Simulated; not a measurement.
# Sc2Sr2Bi4, r2SCAN0: a self-consistent calculation at fixed positions

Program: an electronic-structure code (development build), plane waves with its own PAW datasets. The cell is a known structure type with other elements put in, then strained and with its atoms displaced. It was generated, and needn't be a real material.

## Input

Lengths are in Å, energies in eV and positions fractional. Keys for the starting density, mixing and convergence are left out.

```yaml
crystal:
  lattice:
    - [-0.014634, 4.585864, 0.01584]
    - [4.653911, -0.014634, -0.052674]
    - [2.452647, 2.245616, -11.679048]
  atoms:
    - { symbol: Sc, position: [0.740636, 0.26443, 0.4978] }
    - { symbol: Sc, position: [0.238466, 0.738172, 0.499953] }
    - { symbol: Sr, position: [0.116793, 0.09784, 0.770287] }
    - { symbol: Sr, position: [0.896214, 0.86462, 0.230888] }
    - { symbol: Bi, position: [0.319936, 0.338592, 0.34566] }
    - { symbol: Bi, position: [0.690843, 0.692031, 0.65846] }
    - { symbol: Bi, position: [0.48885, 0.959648, 0.995822] }
    - { symbol: Bi, position: [0.016737, 0.503169, 0.002462] }
kpoints:
  mp_grid: { grid: [3, 3, 1], shift: [0, 0, 0] }
magnetization:
  spin_polarized: false
scf:
  occupations: { method: fermi_dirac }
hamiltonian:
  pseudopotentials: { kind: paw }
  xc: r2scan0
basis:
  ecutwfc: 500
```

## Result

The hybrid ran on the mesh above. Its free energy and density were then corrected to a 4×4×2 mesh, by adding the change that an r2SCAN run showed between the two meshes.

- Free energy: -61029.8260 eV per cell, -7628.7283 eV per atom (its zero depends on the PAW datasets)
- Valence electrons: 102
- k-points at the start of the run: 5
- Spin: not polarised

Electrons near each atom are the smooth valence density's integral over a sphere (radii in Å: Sc 1.40, Sr 1.40, Bi 1.40). The spheres may overlap, only waves up to 11 Å⁻¹ are summed, and the values aren't ionic charges.

| Atom | Electrons |
|---|---|
| Sc 1 | 9.47 |
| Sc 2 | 9.47 |
| Sr 3 | 8.00 |
| Sr 4 | 7.99 |
| Bi 5 | 13.14 |
| Bi 6 | 13.11 |
| Bi 7 | 12.89 |
| Bi 8 | 12.88 |

Long-wave Fourier components of the smooth valence density, as its integral over the cell times exp(-iG·r), in electrons:

| h k l | d, Å | Re | Im |
|---|---|---|---|
| 0 0 1 | 11.658 | -5.90 | 0.21 |
| 0 0 2 | 5.829 | 18.6 | 0.88 |
| 0 1 1 | 4.583 | -0.23 | 5.86 |
| 0 1 0 | 4.543 | -1.76 | 5.14 |
| 1 0 0 | 4.505 | 1.52 | -2.05 |
| 1 0 1 | 4.494 | -2.49 | -2.27 |
| 0 1 2 | 4.033 | 12.1 | 0.35 |
| 1 0 -1 | 3.961 | 13.3 | -1.54 |
| 0 1 -1 | 3.953 | 14.4 | -0.24 |
| 1 0 2 | 3.938 | 13.1 | -3.49 |
| 0 0 3 | 3.886 | 20.0 | -0.73 |
| 0 1 3 | 3.332 | -19.4 | 3.93 |
| 1 0 -2 | 3.281 | -21.0 | -0.35 |
| 1 -1 0 | 3.276 | -3.10 | 0.80 |

This state isn't known to be the ground state.
